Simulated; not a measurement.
# SmSe, BLYP: a self-consistent calculation at fixed positions

Program: an electronic-structure code (development build), plane waves with its own PAW datasets. The cell matches entry 9008721 of the Crystallography Open Database, at 1.034 times its volume per atom.

## Input

Lengths are in Å, energies in eV and positions fractional. Keys for the starting density, mixing and convergence are left out.

```yaml
crystal:
  lattice:
    - [0.0, 3.13426, 3.13426]
    - [3.13426, 0.0, 3.13426]
    - [3.13426, 3.13426, 0.0]
  atoms:
    - { symbol: Sm, position: [0.0, 0.0, 0.0] }
    - { symbol: Se, position: [0.5, 0.5, 0.5] }
kpoints:
  mp_grid: { grid: [5, 5, 5], shift: [0.0, 0.0, 0.0] }
magnetization:
  spin_polarized: false
scf:
  occupations: { method: gaussian, width: 0.0171 }
  lower_state_search: "off"
hamiltonian:
  pseudopotentials: { kind: paw }
  xc: blyp
basis:
  ecutwfc: 420
```

## Result

- Free energy: -13744.7345 eV per cell, -6872.3672 eV per atom (its zero depends on the PAW datasets)
- Energy extrapolated to zero smearing: -13744.7333 eV per cell
- Valence electrons: 32
- k-points at the start of the run: 10
- Spin: not polarised

Electrons near each atom are the smooth valence density's integral over a sphere (radii in Å: Sm 1.40, Se 1.40). The spheres may overlap, only waves up to 11 Å⁻¹ are summed, and the values aren't ionic charges.

| Atom | Electrons |
|---|---|
| Sm 1 | 13.73 |
| Se 2 | 15.12 |

Long-wave Fourier components of the smooth valence density, as its integral over the cell times exp(-iG·r), in electrons:

| h k l | d, Å | Re | Im |
|---|---|---|---|
| 0 0 1 | 3.619 | -2.02 | 0.00 |
| 0 1 0 | 3.619 | -2.02 | 0.00 |
| 1 0 0 | 3.619 | -2.02 | 0.00 |
| 1 1 1 | 3.619 | -2.02 | 0.00 |
| 0 1 1 | 3.134 | 20.4 | 0.00 |
| 1 0 1 | 3.134 | 20.4 | 0.00 |
| 1 1 0 | 3.134 | 20.4 | 0.00 |
| 0 1 -1 | 2.216 | 14.7 | 0.00 |
| 1 0 -1 | 2.216 | 14.7 | 0.00 |
| 1 1 2 | 2.216 | 14.7 | 0.00 |
| 1 2 1 | 2.216 | 14.7 | 0.00 |
| 1 -1 0 | 2.216 | 14.7 | 0.00 |
| 2 1 1 | 2.216 | 14.7 | 0.00 |
| 0 1 2 | 1.890 | -2.58 | 0.00 |

A later search on this cell and these settings reached a state 70 meV per atom lower, so the state above isn't the ground state.
